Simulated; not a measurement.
# AsCdCa2, ωPBEh: a self-consistent calculation at fixed positions

Program: an electronic-structure code (development build), plane waves with its own PAW datasets. The cell is a known structure type with other elements put in, at an estimated volume. It was generated, and needn't be a real material.

## Input

Lengths are in Å, energies in eV and positions fractional. Keys for the starting density, mixing and convergence are left out.

```yaml
crystal:
  lattice:
    - [2.101335, 3.639616, 0.0]
    - [-2.101335, 3.639616, 0.0]
    - [-2.101335, 1.213202, 7.101624]
  atoms:
    - { symbol: As, position: [0.5, 0.0, 0.5] }
    - { symbol: Cd, position: [0.0, 0.0, 0.0] }
    - { symbol: Ca, position: [0.2313, 0.5374, 0.6939] }
    - { symbol: Ca, position: [0.7687, 0.4626, 0.3061] }
kpoints:
  mp_grid: { grid: [3, 3, 2], shift: [0, 0, 0] }
magnetization:
  spin_polarized: false
scf:
  occupations: { method: cold, width: 0.0142 }
hamiltonian:
  pseudopotentials: { kind: paw }
  xc: wpbeh
basis:
  ecutwfc: 420
```

## Result

The hybrid ran on the mesh above. Its free energy and density were then corrected to a 5×5×3 mesh, by adding the change that a PBE run showed between the two meshes.

- Free energy: -16751.8860 eV per cell, -4187.9715 eV per atom (its zero depends on the PAW datasets)
- Valence electrons: 55
- k-points at the start of the run: 8
- Spin: not polarised

Electrons near each atom are the smooth valence density's integral over a sphere (radii in Å: As 1.40, Cd 1.40, Ca 1.40). The spheres may overlap, only waves up to 11 Å⁻¹ are summed, and the values aren't ionic charges.

| Atom | Electrons |
|---|---|
| As 1 | 14.33 |
| Cd 2 | 18.71 |
| Ca 3 | 8.51 |
| Ca 4 | 8.51 |

Long-wave Fourier components of the smooth valence density, as its integral over the cell times exp(-iG·r), in electrons:

| h k l | d, Å | Re | Im |
|---|---|---|---|
| 0 0 1 | 7.102 | -1.56 | 0.00 |
| 1 0 0 | 3.588 | 5.03 | 0.00 |
| 0 1 1 | 3.588 | 5.01 | 0.00 |
| 1 1 0 | 3.588 | 5.03 | 0.00 |
| 0 0 2 | 3.551 | 16.7 | 0.00 |
| 1 0 -1 | 3.444 | 13.6 | 0.00 |
| 0 1 0 | 3.444 | 13.6 | 0.00 |
| 1 1 1 | 3.444 | 13.6 | 0.00 |
| 1 0 1 | 3.005 | 33.6 | 0.00 |
| 0 1 2 | 3.005 | 33.6 | 0.00 |
| 1 1 -1 | 3.005 | 33.6 | 0.00 |
| 0 1 -1 | 2.768 | 9.00 | 0.00 |
| 1 0 -2 | 2.768 | 9.03 | 0.00 |
| 1 1 2 | 2.768 | 9.03 | 0.00 |

This state isn't known to be the ground state.
